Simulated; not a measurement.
# LaTe, a composed functional: a self-consistent calculation at fixed positions

Program: an electronic-structure code (development build), plane waves with its own PAW datasets. The cell is disordered. It was generated, and needn't be a real material.

## Input

Lengths are in Å, energies in eV and positions fractional. Keys for the starting density, mixing and convergence are left out.

```yaml
crystal:
  lattice:
    - [4.366992, -0.491182, 0.014109]
    - [-0.026019, 4.202687, 0.599097]
    - [-0.504273, 0.57623, 4.388129]
  atoms:
    - { symbol: La, position: [0.110873, 0.116161, 0.39737] }
    - { symbol: Te, position: [0.602019, 0.696622, 0.976134] }
kpoints:
  mp_grid: { grid: [4, 5, 4], shift: [0.5, 0.5, 0.0] }
magnetization:
  spin_polarized: false
scf:
  occupations: { method: fermi_dirac, width: 0.0345 }
  lower_state_search: "off"
hamiltonian:
  pseudopotentials: { kind: paw }
  xc:
    exchange: { pbe: { weight: 1.0, kappa: 0.805, mu: 0.1738 } }
    correlation: pbesol
basis:
  ecutwfc: 420
```

## Result

- Free energy: -13165.4046 eV per cell, -6582.7023 eV per atom (its zero depends on the PAW datasets)
- Energy extrapolated to zero smearing: -13165.3963 eV per cell
- Valence electrons: 27
- k-points at the start of the run: 40
- Spin: not polarised

Electrons near each atom are the smooth valence density's integral over a sphere (radii in Å: La 1.40, Te 1.40). The spheres may overlap, only waves up to 11 Å⁻¹ are summed, and the values aren't ionic charges.

| Atom | Electrons |
|---|---|
| La 1 | 8.12 |
| Te 2 | 14.11 |

Long-wave Fourier components of the smooth valence density, as its integral over the cell times exp(-iG·r), in electrons:

| h k l | d, Å | Re | Im |
|---|---|---|---|
| 1 0 0 | 4.344 | -4.87 | 3.21 |
| 0 0 1 | 4.272 | 6.93 | -2.01 |
| 0 1 0 | 4.075 | 0.59 | 7.16 |
| 0 1 1 | 3.420 | -9.72 | 9.64 |
| 1 0 -1 | 3.205 | -7.99 | 11.4 |
| 1 -1 0 | 3.110 | 12.2 | 5.55 |
| 1 -1 -1 | 2.908 | 5.13 | 6.10 |
| 1 0 1 | 2.908 | -11.8 | 4.48 |
| 1 1 0 | 2.851 | -2.17 | -12.1 |
| 0 1 -1 | 2.630 | -2.12 | 11.1 |
| 1 1 1 | 2.510 | -3.14 | -5.72 |
| 1 1 -1 | 2.253 | -2.02 | -4.26 |
| 1 -1 1 | 2.246 | 3.39 | 3.27 |
| 2 0 0 | 2.172 | 2.22 | -8.26 |

This state isn't known to be the ground state.
